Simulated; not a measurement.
# O4Rb2V2, r2SCAN +U: a self-consistent calculation at fixed positions

Program: an electronic-structure code (development build), plane waves with its own PAW datasets. The cell is a known structure type with other elements put in, at an estimated volume. It was generated, and needn't be a real material.

## Input

Lengths are in Å, energies in eV and positions fractional. Keys for the starting density, mixing and convergence are left out.

```yaml
crystal:
  lattice:
    - [4.00620141, 0.0, 0.0]
    - [0.0, 4.00620141, 0.0]
    - [0.0, 0.0, 8.31305174]
  atoms:
    - { symbol: O, position: [0.75, 0.25, 0.0] }
    - { symbol: O, position: [0.25, 0.75, 0.0] }
    - { symbol: Rb, position: [0.25, 0.25, 0.6598] }
    - { symbol: Rb, position: [0.75, 0.75, 0.3402] }
    - { symbol: V, position: [0.25, 0.25, 0.0768] }
    - { symbol: V, position: [0.75, 0.75, 0.9232] }
    - { symbol: O, position: [0.25, 0.25, 0.3188] }
    - { symbol: O, position: [0.75, 0.75, 0.6812] }
kpoints:
  mp_grid: { grid: [5, 5, 2], shift: [0.5, 0.5, 0.5] }
magnetization:
  spin_polarized: true
scf:
  occupations: { method: cold, width: 0.1265 }
hamiltonian:
  pseudopotentials: { kind: paw }
  xc: r2scan
  hubbard:
    projectors: all-electron-ortho-atomic
    sites: [{ species: V, l: d, u_eff: 6.34 }]
basis:
  ecutwfc: 500
```

## Result

- Free energy: -14663.1438 eV per cell, -1832.8930 eV per atom (its zero depends on the PAW datasets)
- Energy extrapolated to zero smearing: -14663.1438 eV per cell
- Valence electrons: 68
- k-points at the start of the run: 25 (the crystal's symmetry wasn't imposed)
- Spin: collinear
- Total spin moment of the cell: about 4.0 μB

Electrons near each atom are the smooth valence density's integral over a sphere (radii in Å: O 0.95, Rb 1.40, V 1.40). The spheres may overlap, only waves up to 11 Å⁻¹ are summed, and the values aren't ionic charges. The spin moments are the program's own, from other spheres that don't overlap.

| Atom | Electrons | Spin moment, μB |
|---|---|---|
| O 1 | 5.79 | -0.02 |
| O 2 | 5.79 | -0.02 |
| Rb 3 | 7.52 | 0.00 |
| Rb 4 | 7.52 | 0.00 |
| V 5 | 12.14 | 1.72 |
| V 6 | 12.14 | 1.72 |
| O 7 | 5.60 | -0.16 |
| O 8 | 5.60 | -0.16 |

Long-wave Fourier components of the smooth valence density, as its integral over the cell times exp(-iG·r), in electrons:

| h k l | d, Å | Re | Im |
|---|---|---|---|
| 0 0 1 | 8.313 | 19.3 | 0.00 |
| 0 0 2 | 4.157 | 9.66 | 0.00 |
| 0 1 1 | 3.609 | -9.16 | 0.00 |
| 0 1 -1 | 3.609 | 9.16 | 0.00 |
| 1 0 1 | 3.609 | -9.16 | 0.00 |
| 1 0 -1 | 3.609 | 9.16 | 0.00 |
| 0 1 2 | 2.885 | -13.6 | 0.00 |
| 0 1 -2 | 2.885 | 13.6 | 0.00 |
| 1 0 2 | 2.885 | -13.6 | 0.00 |
| 1 0 -2 | 2.885 | 13.6 | 0.00 |
| 1 1 0 | 2.833 | -23.4 | 0.00 |
| 1 -1 0 | 2.833 | 23.4 | 0.00 |
| 0 0 3 | 2.771 | 26.5 | 0.00 |
| 1 1 1 | 2.681 | 2.42 | 0.07 |

This state isn't known to be the ground state.
